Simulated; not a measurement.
# O10La3Re2, a composed functional: a self-consistent calculation at fixed positions

Program: an electronic-structure code (development build), plane waves with its own PAW datasets. The cell matches entry 1530887 of the Crystallography Open Database, at 1.036 times its volume per atom.

## Input

Lengths are in Å, energies in eV and positions fractional. Keys for the starting density, mixing and convergence are left out.

```yaml
crystal:
  lattice:
    - [3.99724096, 3.97953391, 0.0]
    - [3.99724096, -3.97953391, 0.0]
    - [3.0925218, 0.0, -6.50111958]
  atoms:
    - { symbol: O, position: [0.6754, 0.6754, 0.5267] }
    - { symbol: O, position: [0.3246, 0.3246, 0.4733] }
    - { symbol: O, position: [0.9037, 0.9037, 0.7189] }
    - { symbol: O, position: [0.0963, 0.0963, 0.2811] }
    - { symbol: La, position: [0.25651, 0.74349, 0.5] }
    - { symbol: La, position: [0.74349, 0.25651, 0.5] }
    - { symbol: O, position: [0.4013, 0.8717, 0.7878] }
    - { symbol: O, position: [0.1283, 0.5987, 0.2122] }
    - { symbol: O, position: [0.5987, 0.1283, 0.2122] }
    - { symbol: O, position: [0.8717, 0.4013, 0.7878] }
    - { symbol: La, position: [0.0, 0.0, 0.0] }
    - { symbol: Re, position: [0.63546, 0.63546, 0.82572] }
    - { symbol: Re, position: [0.36454, 0.36454, 0.17428] }
    - { symbol: O, position: [0.6455, 0.6455, 0.0978] }
    - { symbol: O, position: [0.3545, 0.3545, 0.9022] }
kpoints:
  mp_grid: { grid: [4, 4, 3], shift: [0.0, 0.0, 0.5] }
magnetization:
  spin_polarized: false
scf:
  occupations: { method: fermi_dirac }
  lower_state_search: "off"
hamiltonian:
  pseudopotentials: { kind: paw }
  xc: { exchange: { rpw86: 0.62, slater: 0.38 }, correlation: lda }
basis:
  ecutwfc: 420
```

## Result

- Free energy: -46245.1189 eV per cell, -3083.0079 eV per atom (its zero depends on the PAW datasets)
- Energy extrapolated to zero smearing: -46245.0548 eV per cell
- Valence electrons: 123
- k-points at the start of the run: 17
- Spin: not polarised

Electrons near each atom are the smooth valence density's integral over a sphere (radii in Å: O 0.95, La 1.40, Re 1.40). The spheres may overlap, only waves up to 11 Å⁻¹ are summed, and the values aren't ionic charges.

| Atom | Electrons |
|---|---|
| O 1 | 5.71 |
| O 2 | 5.71 |
| O 3 | 5.79 |
| O 4 | 5.79 |
| La 5 | 8.14 |
| La 6 | 8.14 |
| O 7 | 5.73 |
| O 8 | 5.73 |
| O 9 | 5.73 |
| O 10 | 5.73 |
| La 11 | 8.11 |
| Re 12 | 14.51 |
| Re 13 | 14.51 |
| O 14 | 5.72 |
| O 15 | 5.72 |

Long-wave Fourier components of the smooth valence density, as its integral over the cell times exp(-iG·r), in electrons:

| h k l | d, Å | Re | Im |
|---|---|---|---|
| 0 0 1 | 6.501 | 4.33 | 0.00 |
| 0 1 0 | 5.347 | -12.7 | 0.00 |
| 1 0 0 | 5.347 | -12.7 | 0.00 |
| 0 1 1 | 4.980 | -21.4 | 0.00 |
| 1 0 1 | 4.980 | -21.4 | 0.00 |
| 1 -1 0 | 3.979 | 25.3 | 0.00 |
| 1 1 1 | 3.959 | 19.3 | 0.00 |
| 1 1 0 | 3.610 | 5.62 | 0.00 |
| 0 1 -1 | 3.605 | 14.0 | 0.00 |
| 1 0 -1 | 3.605 | 14.0 | 0.00 |
| 1 -1 1 | 3.394 | 14.6 | 0.00 |
| 1 -1 -1 | 3.394 | 14.6 | 0.00 |
| 0 1 2 | 3.279 | -0.85 | 0.00 |
| 1 0 2 | 3.279 | -0.85 | 0.00 |

This state isn't known to be the ground state.
